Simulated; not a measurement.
# Ce2Cl6, r2SCAN: a self-consistent calculation at fixed positions

Program: an electronic-structure code (development build), plane waves with its own PAW datasets. The cell is a known structure type with other elements put in, at an estimated volume. It was generated, and needn't be a real material.

## Input

Lengths are in Å, energies in eV and positions fractional. Keys for the starting density, mixing and convergence are left out.

```yaml
crystal:
  lattice:
    - [3.794318, 6.571951, 0.0]
    - [-3.794318, 6.571951, 0.0]
    - [0.0, 0.0, 4.306638]
  atoms:
    - { symbol: Ce, position: [0.3333, 0.3334, 0.25] }
    - { symbol: Ce, position: [0.6666, 0.6667, 0.75] }
    - { symbol: Cl, position: [0.3882, 0.9136, 0.25] }
    - { symbol: Cl, position: [0.0864, 0.3018, 0.75] }
    - { symbol: Cl, position: [0.6982, 0.3882, 0.25] }
    - { symbol: Cl, position: [0.6118, 0.0864, 0.75] }
    - { symbol: Cl, position: [0.9136, 0.6982, 0.25] }
    - { symbol: Cl, position: [0.3018, 0.6118, 0.75] }
kpoints:
  mp_grid: { grid: [3, 3, 4], shift: [0.0, 0.0, 0.0] }
magnetization:
  spin_polarized: true
  magnetic_field: 28.97
scf:
  occupations: { method: gaussian, width: 0.0607 }
hamiltonian:
  pseudopotentials: { kind: paw }
  xc: r2scan
total_charge: 2
basis:
  ecutwfc: 500
```

## Result

- Free energy: -19711.1713 eV per cell, -2463.8964 eV per atom (its zero depends on the PAW datasets)
- Energy extrapolated to zero smearing: -19711.1713 eV per cell
- Valence electrons: 64
- k-points at the start of the run: 15
- Spin: collinear, with every site's spin moment under 0.01 μB

Electrons near each atom are the smooth valence density's integral over a sphere (radii in Å: Ce 1.40, Cl 1.28). The spheres may overlap, only waves up to 11 Å⁻¹ are summed, and the values aren't ionic charges.

| Atom | Electrons |
|---|---|
| Ce 1 | 8.86 |
| Ce 2 | 8.86 |
| Cl 3 | 6.10 |
| Cl 4 | 6.10 |
| Cl 5 | 6.10 |
| Cl 6 | 6.10 |
| Cl 7 | 6.10 |
| Cl 8 | 6.10 |

Long-wave Fourier components of the smooth valence density, as its integral over the cell times exp(-iG·r), in electrons:

| h k l | d, Å | Re | Im |
|---|---|---|---|
| 1 0 0 | 6.572 | -11.8 | 0.00 |
| 0 1 0 | 6.572 | -11.8 | 0.00 |
| 1 1 0 | 6.572 | -11.8 | 0.00 |
| 1 -1 0 | 3.794 | 1.99 | 0.01 |
| 2 1 0 | 3.794 | 1.99 | 0.00 |
| 1 2 0 | 3.794 | 1.99 | 0.00 |
| 1 0 1 | 3.602 | -2.72 | 0.00 |
| 1 0 -1 | 3.602 | 2.72 | 0.00 |
| 0 1 1 | 3.602 | -2.72 | 0.00 |
| 0 1 -1 | 3.602 | 2.72 | 0.00 |
| 1 1 1 | 3.602 | 2.72 | 0.00 |
| 1 1 -1 | 3.602 | -2.72 | 0.00 |
| 2 0 0 | 3.286 | -6.07 | 0.00 |
| 0 2 0 | 3.286 | -6.07 | 0.00 |

This state isn't known to be the ground state. An open f shell has many self-consistent states, and a run often ends in a higher one.
